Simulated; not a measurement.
# Mn, a composed functional: a self-consistent calculation at fixed positions

Program: an electronic-structure code (development build), plane waves with its own PAW datasets. The system is an isolated atom, molecule or cluster in a periodic box.

## Input

Lengths are in Å, energies in eV and positions fractional. Keys for the starting density, mixing and convergence are left out.

```yaml
crystal:
  lattice:
    - [8.265447, 0.0, 0.0]
    - [0.0, 9.478408, 0.0]
    - [0.0, 0.0, 11.103751]
  atoms:
    - { symbol: Mn, position: [0.541922, 0.525577, 0.590504] }
kpoints:
  mp_grid: { grid: [1, 1, 1], shift: [0.0, 0.0, 0.0] }
magnetization:
  spin_polarized: false
scf:
  occupations: { method: fermi_dirac }
  lower_state_search: "off"
hamiltonian:
  pseudopotentials: { kind: paw }
  xc: { exchange: r2scan, correlation: pbesol }
basis:
  ecutwfc: 500
```

## Result

- Free energy: -3898.6731 eV per cell, -3898.6731 eV per atom (its zero depends on the PAW datasets)
- Energy extrapolated to zero smearing: -3898.4539 eV per cell
- Valence electrons: 15
- k-points at the start of the run: 1
- Spin: not polarised

Electrons near each atom are the smooth valence density's integral over a sphere (radii in Å: Mn 1.40). The spheres may overlap, only waves up to 11 Å⁻¹ are summed, and the values aren't ionic charges.

| Atom | Electrons |
|---|---|
| Mn 1 | 13.63 |

Long-wave Fourier components of the smooth valence density, as its integral over the cell times exp(-iG·r), in electrons:

| h k l | d, Å | Re | Im |
|---|---|---|---|
| 0 0 1 | 11.104 | -12.2 | 7.79 |
| 0 1 0 | 9.478 | -14.1 | 2.28 |
| 1 0 0 | 8.265 | -13.6 | 3.66 |
| 0 1 1 | 7.209 | 10.3 | -9.19 |
| 0 1 -1 | 7.209 | 12.7 | 5.47 |
| 1 0 1 | 6.630 | 9.16 | -10.0 |
| 1 0 -1 | 6.630 | 13.0 | 4.09 |
| 1 1 0 | 6.229 | 12.2 | -5.53 |
| 1 -1 0 | 6.229 | 13.4 | -1.38 |
| 0 0 2 | 5.552 | 5.51 | -11.9 |
| 1 1 1 | 5.433 | -7.12 | 10.9 |
| 1 1 -1 | 5.433 | -12.9 | -1.88 |
| 1 -1 1 | 5.433 | -10.2 | 8.10 |
| 1 -1 -1 | 5.433 | -11.6 | -5.85 |

A later search on this cell and these settings reached a state 714 meV per atom lower, so the state above isn't the ground state.
